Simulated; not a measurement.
# LiFe2Ge2, PBE0: a self-consistent calculation at fixed positions

Program: an electronic-structure code (development build), plane waves with its own PAW datasets. The cell is a known structure type with other elements put in, at an estimated volume. It was generated, and needn't be a real material.

## Input

Lengths are in Å, energies in eV and positions fractional. Keys for the starting density, mixing and convergence are left out.

```yaml
crystal:
  lattice:
    - [3.890261, 0.0, 0.0]
    - [-1.94513, 3.369069, 0.0]
    - [0.0, 0.0, 6.6858]
  atoms:
    - { symbol: Li, position: [0.0, 0.0, 0.0] }
    - { symbol: Fe, position: [0.3333, 0.6667, 0.6293], spin: 4.0 }
    - { symbol: Fe, position: [0.6667, 0.3333, 0.3707], spin: 4.0 }
    - { symbol: Ge, position: [0.3333, 0.6667, 0.26217] }
    - { symbol: Ge, position: [0.6667, 0.3333, 0.73783] }
kpoints:
  mp_grid: { grid: [5, 5, 3], shift: [0, 0, 0] }
magnetization:
  spin_polarized: true
scf:
  occupations: { method: fermi_dirac }
hamiltonian:
  pseudopotentials: { kind: paw }
  xc: pbe0
basis:
  ecutwfc: 420
```

## Result

- Free energy: -17753.5829 eV per cell, -3550.7166 eV per atom (its zero depends on the PAW datasets)
- Energy extrapolated to zero smearing: -17753.5734 eV per cell
- Valence electrons: 63
- k-points at the start of the run: 24
- Spin: collinear
- Total spin moment of the cell: about 5.3 μB

Electrons near each atom are the smooth valence density's integral over a sphere (radii in Å: Li 1.40, Fe 1.40, Ge 1.40). The spheres may overlap, only waves up to 11 Å⁻¹ are summed, and the values aren't ionic charges. The spin moments are the program's own, from other spheres that don't overlap.

| Atom | Electrons | Spin moment, μB |
|---|---|---|
| Li 1 | 2.57 | -0.03 |
| Fe 2 | 15.61 | 3.03 |
| Fe 3 | 15.61 | 3.03 |
| Ge 4 | 13.22 | -0.18 |
| Ge 5 | 13.22 | -0.18 |

Long-wave Fourier components of the smooth valence density, as its integral over the cell times exp(-iG·r), in electrons:

| h k l | d, Å | Re | Im |
|---|---|---|---|
| 0 0 1 | 6.686 | -19.7 | 0.00 |
| 0 1 0 | 3.369 | -20.4 | 0.00 |
| 1 0 0 | 3.369 | -20.4 | 0.00 |
| 1 -1 0 | 3.369 | -20.5 | 0.00 |
| 0 0 2 | 3.343 | -19.6 | 0.00 |
| 0 1 1 | 3.009 | 12.8 | 0.00 |
| 0 1 -1 | 3.009 | 7.95 | 0.00 |
| 1 0 1 | 3.009 | 7.95 | 0.00 |
| 1 0 -1 | 3.009 | 12.8 | 0.00 |
| 1 -1 1 | 3.009 | 12.8 | 0.00 |
| 1 -1 -1 | 3.009 | 7.97 | 0.00 |
| 0 1 2 | 2.373 | 24.8 | 0.00 |
| 0 1 -2 | 2.373 | -4.17 | 0.00 |
| 1 0 2 | 2.373 | -4.17 | 0.00 |

This state isn't known to be the ground state.
